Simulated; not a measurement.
# LuZn, r2SCAN: a self-consistent calculation at fixed positions

Program: an electronic-structure code (development build), plane waves with its own PAW datasets. The cell matches entry 1523860 of the Crystallography Open Database, at 1.038 times its volume per atom.

## Input

Lengths are in Å, energies in eV and positions fractional. Keys for the starting density, mixing and convergence are left out.

```yaml
crystal:
  lattice:
    - [3.534303, 0.0, 0.0]
    - [0.0, 3.534303, 0.0]
    - [0.0, 0.0, 3.534303]
  atoms:
    - { symbol: Lu, position: [0.0, 0.0, 0.0] }
    - { symbol: Zn, position: [0.5, 0.5, 0.5] }
kpoints:
  mp_grid: { grid: [5, 5, 5], shift: [0.0, 0.0, 0.0] }
magnetization:
  spin_polarized: false
scf:
  occupations: { method: gaussian, width: 0.0977 }
  lower_state_search: "off"
hamiltonian:
  pseudopotentials: { kind: paw }
  xc: r2scan
basis:
  ecutwfc: 500
```

## Result

- Free energy: -18070.0713 eV per cell, -9035.0357 eV per atom (its zero depends on the PAW datasets)
- Energy extrapolated to zero smearing: -18070.0666 eV per cell
- Valence electrons: 37
- k-points at the start of the run: 10
- Spin: not polarised

Electrons near each atom are the smooth valence density's integral over a sphere (radii in Å: Lu 1.40, Zn 1.40). The spheres may overlap, only waves up to 11 Å⁻¹ are summed, and the values aren't ionic charges.

| Atom | Electrons |
|---|---|
| Lu 1 | 22.85 |
| Zn 2 | 11.32 |

Long-wave Fourier components of the smooth valence density, as its integral over the cell times exp(-iG·r), in electrons:

| h k l | d, Å | Re | Im |
|---|---|---|---|
| 0 0 1 | 3.534 | 9.45 | 0.00 |
| 0 1 0 | 3.534 | 9.45 | 0.00 |
| 1 0 0 | 3.534 | 9.45 | 0.00 |
| 0 1 1 | 2.499 | 22.7 | 0.00 |
| 0 1 -1 | 2.499 | 22.7 | 0.00 |
| 1 0 1 | 2.499 | 22.7 | 0.00 |
| 1 0 -1 | 2.499 | 22.7 | 0.00 |
| 1 1 0 | 2.499 | 22.7 | 0.00 |
| 1 -1 0 | 2.499 | 22.7 | 0.00 |
| 1 1 1 | 2.041 | 6.48 | 0.00 |
| 1 1 -1 | 2.041 | 6.48 | 0.00 |
| 1 -1 1 | 2.041 | 6.48 | 0.00 |
| 1 -1 -1 | 2.041 | 6.48 | 0.00 |
| 0 0 2 | 1.767 | 16.7 | 0.00 |

This state isn't known to be the ground state.
